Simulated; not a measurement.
# O3NiNd, a composed functional: a self-consistent calculation at fixed positions

Program: an electronic-structure code (development build), plane waves with its own PAW datasets. The cell is a known structure type with other elements put in, then strained and with its atoms displaced. It was generated, and needn't be a real material.

## Input

Lengths are in Å, energies in eV and positions fractional. Keys for the starting density, mixing and convergence are left out.

```yaml
crystal:
  lattice:
    - [3.888709, -0.008403, -0.00995]
    - [-0.008403, 3.791294, -0.000754]
    - [-0.00995, -0.000754, 3.684847]
  atoms:
    - { symbol: O, position: [0.534522, 0.556111, 0.036265] }
    - { symbol: O, position: [0.985908, 0.510271, 0.596254] }
    - { symbol: O, position: [0.527784, 0.975391, 0.495731] }
    - { symbol: Ni, position: [0.531309, 0.535338, 0.534376] }
    - { symbol: Nd, position: [0.991814, 0.997482, 0.998793] }
kpoints:
  mp_grid: { grid: [5, 5, 5], shift: [0.5, 0.0, 0.5] }
magnetization:
  spin_polarized: false
scf:
  occupations: { method: fermi_dirac, width: 0.0566 }
  lower_state_search: "off"
hamiltonian:
  pseudopotentials: { kind: paw }
  xc: { exchange: slater, correlation: pbe }
basis:
  ecutwfc: 420
```

## Result

- Free energy: -14461.7852 eV per cell, -2892.3570 eV per atom (its zero depends on the PAW datasets)
- Energy extrapolated to zero smearing: -14461.6418 eV per cell
- Valence electrons: 50
- k-points at the start of the run: 63
- Spin: not polarised

Electrons near each atom are the smooth valence density's integral over a sphere (radii in Å: O 0.95, Ni 1.38, Nd 1.40). The spheres may overlap, only waves up to 11 Å⁻¹ are summed, and the values aren't ionic charges.

| Atom | Electrons |
|---|---|
| O 1 | 5.65 |
| O 2 | 5.64 |
| O 3 | 5.68 |
| Ni 4 | 19.54 |
| Nd 5 | 11.46 |

Long-wave Fourier components of the smooth valence density, as the integral over the cell of the density times exp(-iG·r), in electrons:

| h k l | d, Å | Re | Im |
|---|---|---|---|
| 1 0 0 | 3.889 | -11.0 | 5.77 |
| 0 1 0 | 3.791 | -10.8 | 6.21 |
| 0 0 1 | 3.685 | -10.3 | 4.77 |
| 1 -1 0 | 2.721 | 14.6 | 1.80 |
| 1 1 0 | 2.709 | 12.5 | -7.02 |
| 1 0 -1 | 2.682 | 15.0 | -2.99 |
| 1 0 1 | 2.668 | 13.9 | -1.55 |
| 0 1 -1 | 2.643 | 13.5 | 2.05 |
| 0 1 1 | 2.642 | 12.6 | -6.21 |
| 1 -1 -1 | 2.192 | 1.66 | -0.26 |
| 1 1 -1 | 2.187 | 2.02 | 3.17 |
| 1 -1 1 | 2.185 | 2.31 | -0.47 |
| 1 1 1 | 2.178 | 3.21 | 2.74 |
| 2 0 0 | 1.944 | 20.3 | -5.26 |

This state isn't known to be the ground state. Spin polarisation was switched off, and a magnetic state may lie much lower.
